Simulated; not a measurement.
# In2Sb4S8Br2, r2SCAN: a self-consistent calculation at fixed positions

Program: an electronic-structure code (development build), plane waves with its own PAW datasets. The cell is a known structure type with other elements put in, then strained and with its atoms displaced. It was generated, and needn't be a real material.

## Input

Lengths are in Å, energies in eV and positions fractional. Keys for the starting density, mixing and convergence are left out.

```yaml
crystal:
  lattice:
    - [-0.038013, 3.813499, 0.069327]
    - [9.947061, -2.005401, -0.15522]
    - [-4.442374, 1.769543, -9.98107]
  atoms:
    - { symbol: In, position: [0.365375, 0.09739, 0.449761] }
    - { symbol: In, position: [0.654473, 0.889262, 0.572403] }
    - { symbol: Sb, position: [0.022948, 0.304293, 0.198874] }
    - { symbol: Sb, position: [0.95196, 0.708323, 0.779625] }
    - { symbol: Sb, position: [0.306135, 0.686716, 0.089012] }
    - { symbol: Sb, position: [0.67522, 0.313732, 0.918307] }
    - { symbol: S, position: [0.210922, 0.06204, 0.642846] }
    - { symbol: S, position: [0.814973, 0.919549, 0.318936] }
    - { symbol: S, position: [0.758986, 0.516644, 0.16177] }
    - { symbol: S, position: [0.291184, 0.520373, 0.859086] }
    - { symbol: S, position: [0.56909, 0.121677, 0.190102] }
    - { symbol: S, position: [0.507157, 0.829796, 0.792499] }
    - { symbol: S, position: [0.123139, 0.172015, 0.968822] }
    - { symbol: S, position: [0.926159, 0.828983, 0.02397] }
    - { symbol: Br, position: [0.91431, 0.31098, 0.535482] }
    - { symbol: Br, position: [0.118439, 0.682059, 0.503282] }
kpoints:
  mp_grid: { grid: [5, 2, 2], shift: [0.0, 0.0, 0.5] }
magnetization:
  spin_polarized: false
scf:
  occupations: { method: fermi_dirac }
  lower_state_search: "off"
hamiltonian:
  pseudopotentials: { kind: paw }
  xc: r2scan
basis:
  ecutwfc: 500
```

## Result

- Free energy: -50056.1965 eV per cell, -3128.5123 eV per atom (its zero depends on the PAW datasets)
- Energy extrapolated to zero smearing: -50056.1917 eV per cell
- Valence electrons: 148
- k-points at the start of the run: 10
- Spin: not polarised

Electrons near each atom are the smooth valence density's integral over a sphere (radii in Å: In 1.40, Sb 1.40, S 1.32, Br 1.40). The spheres may overlap, only waves up to 11 Å⁻¹ are summed, and the values aren't ionic charges.

| Atom | Electrons |
|---|---|
| In 1 | 11.50 |
| In 2 | 11.45 |
| Sb 3 | 13.20 |
| Sb 4 | 13.40 |
| Sb 5 | 13.00 |
| Sb 6 | 12.93 |
| S 7 | 5.54 |
| S 8 | 5.28 |
| S 9 | 5.27 |
| S 10 | 5.32 |
| S 11 | 5.39 |
| S 12 | 5.75 |
| S 13 | 5.47 |
| S 14 | 5.37 |
| Br 15 | 6.12 |
| Br 16 | 6.18 |

Long-wave Fourier components of the smooth valence density, as its integral over the cell times exp(-iG·r), in electrons:

| h k l | d, Å | Re | Im |
|---|---|---|---|
| 0 0 1 | 10.064 | 11.1 | 2.28 |
| 0 1 0 | 9.127 | 5.78 | 3.87 |
| 0 1 -1 | 8.667 | -8.86 | -1.78 |
| 0 1 1 | 5.731 | -42.9 | -0.98 |
| 0 1 -2 | 5.394 | -1.50 | -4.09 |
| 0 0 2 | 5.032 | 9.36 | -8.70 |
| 0 2 -1 | 4.953 | -16.0 | 5.25 |
| 0 2 0 | 4.563 | -29.3 | -0.27 |
| 0 2 -2 | 4.333 | 0.47 | -4.57 |
| 0 1 2 | 3.817 | 17.4 | -5.49 |
| 1 -1 1 | 3.722 | 10.7 | 4.74 |
| 1 0 0 | 3.722 | 7.74 | 1.78 |
| 1 -1 0 | 3.662 | -15.7 | 0.29 |
| 0 2 1 | 3.651 | -21.3 | -3.26 |

This state isn't known to be the ground state.
